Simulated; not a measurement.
# Sb4Sc2Si, r2SCAN: a self-consistent calculation at fixed positions

Program: an electronic-structure code (development build), plane waves with its own PAW datasets. The cell is a crystal's, with a point defect. It was generated, and needn't be a real material.

## Input

Lengths are in Å, energies in eV and positions fractional. Keys for the starting density, mixing and convergence are left out.

```yaml
crystal:
  lattice:
    - [0.009889, 3.765774, -0.025166]
    - [5.308608, -1.868948, -0.029287]
    - [-0.916055, 1.930286, -7.461126]
  atoms:
    - { symbol: Sb, position: [0.143442, 0.258226, 0.971873] }
    - { symbol: Sb, position: [0.871823, 0.744734, 0.029659] }
    - { symbol: Sc, position: [0.838778, 0.377216, 0.693577] }
    - { symbol: Sc, position: [0.153906, 0.621222, 0.303176] }
    - { symbol: Sb, position: [0.593866, 0.796814, 0.604249] }
    - { symbol: Sb, position: [0.408278, 0.202086, 0.390744] }
    - { symbol: Si, position: [0.073285, 0.889629, 0.747533] }
kpoints:
  mp_grid: { grid: [5, 4, 3], shift: [0.0, 0.5, 0.5] }
magnetization:
  spin_polarized: false
scf:
  occupations: { method: gaussian, width: 0.167 }
  lower_state_search: "off"
hamiltonian:
  pseudopotentials: { kind: paw }
  xc: r2scan
basis:
  ecutwfc: 500
```

## Result

- Free energy: -30915.7670 eV per cell, -4416.5381 eV per atom (its zero depends on the PAW datasets)
- Energy extrapolated to zero smearing: -30915.7492 eV per cell
- Valence electrons: 86
- k-points at the start of the run: 30
- Spin: not polarised

Electrons near each atom are the smooth valence density's integral over a sphere (radii in Å: Sb 1.40, Sc 1.40, Si 1.40). The spheres may overlap, only waves up to 11 Å⁻¹ are summed, and the values aren't ionic charges.

| Atom | Electrons |
|---|---|
| Sb 1 | 13.35 |
| Sb 2 | 13.39 |
| Sc 3 | 9.66 |
| Sc 4 | 9.56 |
| Sb 5 | 13.76 |
| Sb 6 | 13.21 |
| Si 7 | 4.41 |

Long-wave Fourier components of the smooth valence density, as its integral over the cell times exp(-iG·r), in electrons:

| h k l | d, Å | Re | Im |
|---|---|---|---|
| 0 0 1 | 7.455 | -1.27 | 2.65 |
| 0 1 0 | 5.278 | -4.58 | 1.55 |
| 0 1 -1 | 4.562 | -2.05 | -1.69 |
| 0 1 1 | 4.092 | -2.33 | 1.36 |
| 0 0 2 | 3.728 | 11.0 | -0.26 |
| 1 -1 1 | 3.484 | 4.39 | 0.27 |
| 1 0 0 | 3.478 | 5.52 | -1.03 |
| 1 0 1 | 3.437 | 8.56 | 0.18 |
| 1 -1 0 | 3.405 | 6.70 | -2.25 |
| 0 1 -2 | 3.224 | -11.5 | -0.61 |
| 1 -1 2 | 2.955 | 32.3 | 1.31 |
| 1 0 -1 | 2.928 | 33.2 | -1.64 |
| 0 1 2 | 2.892 | 23.4 | -0.16 |
| 1 0 2 | 2.856 | 21.3 | -0.23 |

This state isn't known to be the ground state.
